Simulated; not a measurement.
# NiF6Pt, r2SCAN with spin-orbit coupling: a self-consistent calculation at fixed positions

Program: an electronic-structure code (development build), plane waves with its own PAW datasets. The cell is strained, with displaced atoms. It was generated, and needn't be a real material.

## Input

Lengths are in Å, energies in eV and positions fractional. Keys for the starting density, mixing and convergence are left out.

```yaml
crystal:
  lattice:
    - [4.950192, 0.046714, -0.005827]
    - [-2.43464, 4.273116, 0.016216]
    - [-2.467, 1.423009, 4.581473]
  atoms:
    - { symbol: Ni, position: [0.495731, 0.485904, 0.477849], spin: 2, spin_axis: [-0.45732, 0.26379, 0.84928] }
    - { symbol: F, position: [0.233973, 0.098279, 0.766691] }
    - { symbol: F, position: [0.892413, 0.373129, 0.749201] }
    - { symbol: F, position: [0.618254, 0.755324, 0.735386] }
    - { symbol: F, position: [0.762083, 0.889384, 0.2295] }
    - { symbol: F, position: [0.116039, 0.633036, 0.227468] }
    - { symbol: F, position: [0.368891, 0.224537, 0.267601] }
    - { symbol: Pt, position: [0.979543, 0.006803, 0.00266] }
kpoints:
  mp_grid: { grid: [4, 5, 4], shift: [0.5, 0.5, 0.5] }
magnetization:
  noncollinear: true
  spin_orbit: true
scf:
  occupations: { method: gaussian, width: 0.0796 }
hamiltonian:
  pseudopotentials: { kind: paw_fr }
  xc: r2scan
basis:
  ecutwfc: 500
```

## Result

- Free energy: -23209.6725 eV per cell, -2901.2091 eV per atom (its zero depends on the PAW datasets)
- Energy extrapolated to zero smearing: -23209.6725 eV per cell
- Valence electrons: 78
- k-points at the start of the run: 80
- Spin: spinor wavefunctions
- Total spin moment of the cell: about (-0.9, 0.5, 1.7) μB

Electrons near each atom are the smooth valence density's integral over a sphere (radii in Å: Ni 1.38, F 0.96, Pt 1.40). The spheres may overlap, only waves up to 11 Å⁻¹ are summed, and the values aren't ionic charges. The spin moments are the program's own, under a smooth weight round each atom that overlaps its neighbours', so an atom can show some of a neighbour's spin and they needn't add up to the total.

| Atom | Electrons | Spin moment (x, y, z), μB |
|---|---|---|
| Ni 1 | 17.72 | -0.78, 0.45, 1.45 |
| F 2 | 6.76 | -0.03, 0.02, 0.06 |
| F 3 | 6.85 | -0.04, 0.03, 0.08 |
| F 4 | 6.73 | -0.03, 0.02, 0.06 |
| F 5 | 6.95 | -0.04, 0.03, 0.07 |
| F 6 | 6.78 | -0.04, 0.02, 0.07 |
| F 7 | 6.81 | -0.07, 0.04, 0.14 |
| Pt 8 | 18.26 | -0.01, 0.02, 0.04 |

Long-wave Fourier components of the smooth valence density, as its integral over the cell times exp(-iG·r), in electrons:

| h k l | d, Å | Re | Im |
|---|---|---|---|
| 0 0 1 | 4.574 | -0.38 | -2.21 |
| 1 0 0 | 4.125 | -0.19 | 0.62 |
| 0 1 0 | 4.092 | 0.68 | -1.25 |
| 1 -1 -1 | 4.069 | -0.62 | 5.46 |
| 1 0 -1 | 3.657 | 32.1 | -0.21 |
| 0 1 1 | 3.651 | 30.7 | 2.79 |
| 1 -1 0 | 3.607 | 30.0 | 0.86 |
| 1 0 1 | 2.689 | 19.7 | 2.94 |
| 1 -1 -2 | 2.677 | 14.9 | -3.41 |
| 0 1 -1 | 2.673 | 19.0 | 0.43 |
| 1 1 0 | 2.499 | 7.72 | 1.15 |
| 2 -1 -1 | 2.475 | 6.49 | 1.41 |
| 1 -2 -1 | 2.459 | 6.09 | -0.52 |
| 0 1 2 | 2.319 | -0.56 | -4.27 |

This state isn't known to be the ground state.
